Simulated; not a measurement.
# Th2As2, a composed functional: a self-consistent calculation at fixed positions

Program: an electronic-structure code (development build), plane waves with its own PAW datasets. The cell is disordered. It was generated, and needn't be a real material.

## Input

Lengths are in Å, energies in eV and positions fractional. Keys for the starting density, mixing and convergence are left out.

```yaml
crystal:
  lattice:
    - [5.313882, 0.506654, 0.114225]
    - [0.233078, 4.156197, -0.659081]
    - [-0.385826, -0.304244, 5.086716]
  atoms:
    - { symbol: Th, position: [0.315712, 0.716019, 0.818722] }
    - { symbol: Th, position: [0.848883, 0.705644, 0.305269] }
    - { symbol: As, position: [0.258111, 0.143096, 0.367623] }
    - { symbol: As, position: [0.717679, 0.146626, 0.836938] }
kpoints:
  mp_grid: { grid: [4, 5, 4], shift: [0.5, 0.0, 0.0] }
magnetization:
  spin_polarized: false
scf:
  occupations: { method: fermi_dirac }
  lower_state_search: "off"
hamiltonian:
  pseudopotentials: { kind: paw }
  xc: { exchange: r2scan, correlation: pbesol }
basis:
  ecutwfc: 500
```

## Result

- Free energy: -36265.1249 eV per cell, -9066.2812 eV per atom (its zero depends on the PAW datasets)
- Energy extrapolated to zero smearing: -36265.0640 eV per cell
- Valence electrons: 54
- k-points at the start of the run: 40
- Spin: not polarised

Electrons near each atom are the smooth valence density's integral over a sphere (radii in Å: Th 1.40, As 1.40). The spheres may overlap, only waves up to 11 Å⁻¹ are summed, and the values aren't ionic charges.

| Atom | Electrons |
|---|---|
| Th 1 | 8.54 |
| Th 2 | 8.51 |
| As 3 | 14.29 |
| As 4 | 14.27 |

Long-wave Fourier components of the smooth valence density, as its integral over the cell times exp(-iG·r), in electrons:

| h k l | d, Å | Re | Im |
|---|---|---|---|
| 1 0 0 | 5.280 | -1.86 | -1.09 |
| 0 0 1 | 4.985 | -1.37 | 1.25 |
| 0 1 0 | 4.075 | 11.8 | -6.95 |
| 1 0 -1 | 3.678 | 6.68 | 16.6 |
| 1 0 1 | 3.574 | -12.4 | 3.79 |
| 0 1 -1 | 3.546 | -2.37 | 0.72 |
| 1 1 0 | 3.461 | -1.51 | 2.58 |
| 1 1 -1 | 3.153 | 21.6 | -12.3 |
| 1 -1 0 | 3.033 | -2.27 | -3.10 |
| 0 1 1 | 2.870 | 0.04 | 2.16 |
| 1 -1 1 | 2.771 | -23.3 | -8.89 |
| 2 0 0 | 2.640 | -20.3 | 1.92 |
| 1 1 1 | 2.610 | 1.66 | 21.9 |
| 0 0 2 | 2.492 | -8.18 | 19.7 |

This state isn't known to be the ground state.
